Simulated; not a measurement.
# Mn2W2O8, a composed functional: a self-consistent calculation at fixed positions

Program: an electronic-structure code (development build), plane waves with its own PAW datasets. The cell matches entry 9013908 of the Crystallography Open Database, at 1.000 times its volume per atom.

## Input

Lengths are in Å, energies in eV and positions fractional. Keys for the starting density, mixing and convergence are left out.

```yaml
crystal:
  lattice:
    - [4.82717193, 0.0, 0.0]
    - [0.0, 5.76036984, 0.0]
    - [-0.09940913, 0.0, 4.99546352]
  atoms:
    - { symbol: Mn, position: [0.5, 0.6849, 0.25] }
    - { symbol: Mn, position: [0.5, 0.3151, 0.75] }
    - { symbol: W, position: [0.0, 0.18, 0.25] }
    - { symbol: W, position: [0.0, 0.82, 0.75] }
    - { symbol: O, position: [0.211, 0.102, 0.941] }
    - { symbol: O, position: [0.789, 0.102, 0.559] }
    - { symbol: O, position: [0.789, 0.898, 0.059] }
    - { symbol: O, position: [0.211, 0.898, 0.441] }
    - { symbol: O, position: [0.25, 0.375, 0.392] }
    - { symbol: O, position: [0.75, 0.375, 0.108] }
    - { symbol: O, position: [0.75, 0.625, 0.608] }
    - { symbol: O, position: [0.25, 0.625, 0.892] }
kpoints:
  mp_grid: { grid: [4, 3, 4], shift: [0.5, 0.0, 0.5] }
magnetization:
  spin_polarized: false
scf:
  occupations: { method: fermi_dirac }
  lower_state_search: "off"
hamiltonian:
  pseudopotentials: { kind: paw }
  xc: { exchange: rpbe, correlation: pbe }
basis:
  ecutwfc: 420
```

## Result

- Free energy: -33154.1620 eV per cell, -2762.8468 eV per atom (its zero depends on the PAW datasets)
- Energy extrapolated to zero smearing: -33153.9185 eV per cell
- Valence electrons: 106
- k-points at the start of the run: 16
- Spin: not polarised

Electrons near each atom are the smooth valence density's integral over a sphere (radii in Å: Mn 1.40, W 1.40, O 0.95). The spheres may overlap, only waves up to 11 Å⁻¹ are summed, and the values aren't ionic charges.

| Atom | Electrons |
|---|---|
| Mn 1 | 14.20 |
| Mn 2 | 14.20 |
| W 3 | 13.66 |
| W 4 | 13.66 |
| O 5 | 5.77 |
| O 6 | 5.77 |
| O 7 | 5.77 |
| O 8 | 5.77 |
| O 9 | 5.77 |
| O 10 | 5.77 |
| O 11 | 5.77 |
| O 12 | 5.77 |

Long-wave Fourier components of the smooth valence density, as its integral over the cell times exp(-iG·r), in electrons:

| h k l | d, Å | Re | Im |
|---|---|---|---|
| 0 1 0 | 5.760 | 1.19 | 0.00 |
| 1 0 0 | 4.826 | 0.61 | 0.00 |
| 0 1 1 | 3.774 | 0.77 | 0.00 |
| 0 1 -1 | 3.774 | -0.77 | 0.00 |
| 1 1 0 | 3.699 | 20.3 | 0.00 |
| 1 -1 0 | 3.699 | 20.3 | 0.00 |
| 1 1 -1 | 2.995 | 31.0 | 0.00 |
| 1 -1 -1 | 2.995 | -31.0 | 0.00 |
| 1 1 1 | 2.951 | -30.3 | 0.00 |
| 1 -1 1 | 2.951 | 30.3 | 0.00 |
| 0 2 0 | 2.880 | -17.6 | 0.00 |
| 0 0 2 | 2.498 | -15.0 | 0.00 |
| 0 2 1 | 2.495 | -7.00 | 0.00 |
| 0 2 -1 | 2.495 | 7.00 | 0.00 |

This state isn't known to be the ground state.
